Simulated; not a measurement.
# Dy2H6O6, a composed functional: a self-consistent calculation at fixed positions

Program: an electronic-structure code (development build), plane waves with its own PAW datasets. The cell is strained, with displaced atoms. It was generated, and needn't be a real material.

## Input

Lengths are in Å, energies in eV and positions fractional. Keys for the starting density, mixing and convergence are left out.

```yaml
crystal:
  lattice:
    - [6.341336, -0.017559, -0.025072]
    - [-3.185875, 5.532951, -0.008639]
    - [-0.014267, -0.013913, 3.605448]
  atoms:
    - { symbol: Dy, position: [0.335191, 0.668923, 0.251643] }
    - { symbol: Dy, position: [0.665651, 0.330088, 0.753971] }
    - { symbol: H, position: [0.293504, 0.1549, 0.24848] }
    - { symbol: H, position: [0.141945, 0.296744, 0.75515] }
    - { symbol: H, position: [0.851395, 0.147231, 0.253358] }
    - { symbol: H, position: [0.712181, 0.848038, 0.750115] }
    - { symbol: H, position: [0.862829, 0.706606, 0.258068] }
    - { symbol: H, position: [0.149069, 0.858962, 0.75445] }
    - { symbol: O, position: [0.392698, 0.310773, 0.240248] }
    - { symbol: O, position: [0.086263, 0.398582, 0.748508] }
    - { symbol: O, position: [0.690447, 0.080693, 0.239449] }
    - { symbol: O, position: [0.604299, 0.68778, 0.749119] }
    - { symbol: O, position: [0.916651, 0.605571, 0.253865] }
    - { symbol: O, position: [0.306761, 0.912001, 0.751689] }
kpoints:
  mp_grid: { grid: [4, 3, 5], shift: [0.5, 0.0, 0.0] }
magnetization:
  spin_polarized: false
scf:
  occupations: { method: fermi_dirac, width: 0.0493 }
  lower_state_search: "off"
hamiltonian:
  pseudopotentials: { kind: paw }
  xc: { exchange: { rpw86: 0.45, b88: 0.55 }, correlation: vwn5 }
basis:
  ecutwfc: 420
```

## Result

- Free energy: -25031.0041 eV per cell, -1787.9289 eV per atom (its zero depends on the PAW datasets)
- Energy extrapolated to zero smearing: -25030.8852 eV per cell
- Valence electrons: 82
- k-points at the start of the run: 30
- Spin: not polarised

Electrons near each atom are the smooth valence density's integral over a sphere (radii in Å: Dy 1.40, H 0.66, O 0.95). The spheres may overlap, only waves up to 11 Å⁻¹ are summed, and the values aren't ionic charges.

| Atom | Electrons |
|---|---|
| Dy 1 | 17.72 |
| Dy 2 | 17.70 |
| H 3 | 1.36 |
| H 4 | 1.33 |
| H 5 | 1.30 |
| H 6 | 1.26 |
| H 7 | 1.37 |
| H 8 | 1.33 |
| O 9 | 5.98 |
| O 10 | 5.97 |
| O 11 | 5.97 |
| O 12 | 5.95 |
| O 13 | 5.99 |
| O 14 | 5.97 |

Long-wave Fourier components of the smooth valence density, as its integral over the cell times exp(-iG·r), in electrons:

| h k l | d, Å | Re | Im |
|---|---|---|---|
| 0 1 0 | 5.524 | -18.5 | 0.25 |
| 1 -1 0 | 5.513 | -18.9 | 0.23 |
| 1 0 0 | 5.486 | -18.8 | -0.17 |
| 0 0 1 | 3.605 | 0.76 | 0.01 |
| 1 -2 0 | 3.192 | 14.6 | 0.05 |
| 1 1 0 | 3.177 | 14.7 | 0.28 |
| 2 -1 0 | 3.171 | 14.2 | -0.35 |
| 0 1 -1 | 3.030 | -13.6 | -0.74 |
| 1 0 -1 | 3.028 | 13.0 | 0.31 |
| 1 -1 -1 | 3.022 | -13.9 | -0.05 |
| 1 -1 1 | 3.013 | 13.6 | -0.54 |
| 0 1 1 | 3.009 | 14.0 | -0.99 |
| 1 0 1 | 2.998 | -14.0 | 0.37 |
| 0 2 0 | 2.762 | -13.8 | 0.02 |

This state isn't known to be the ground state.
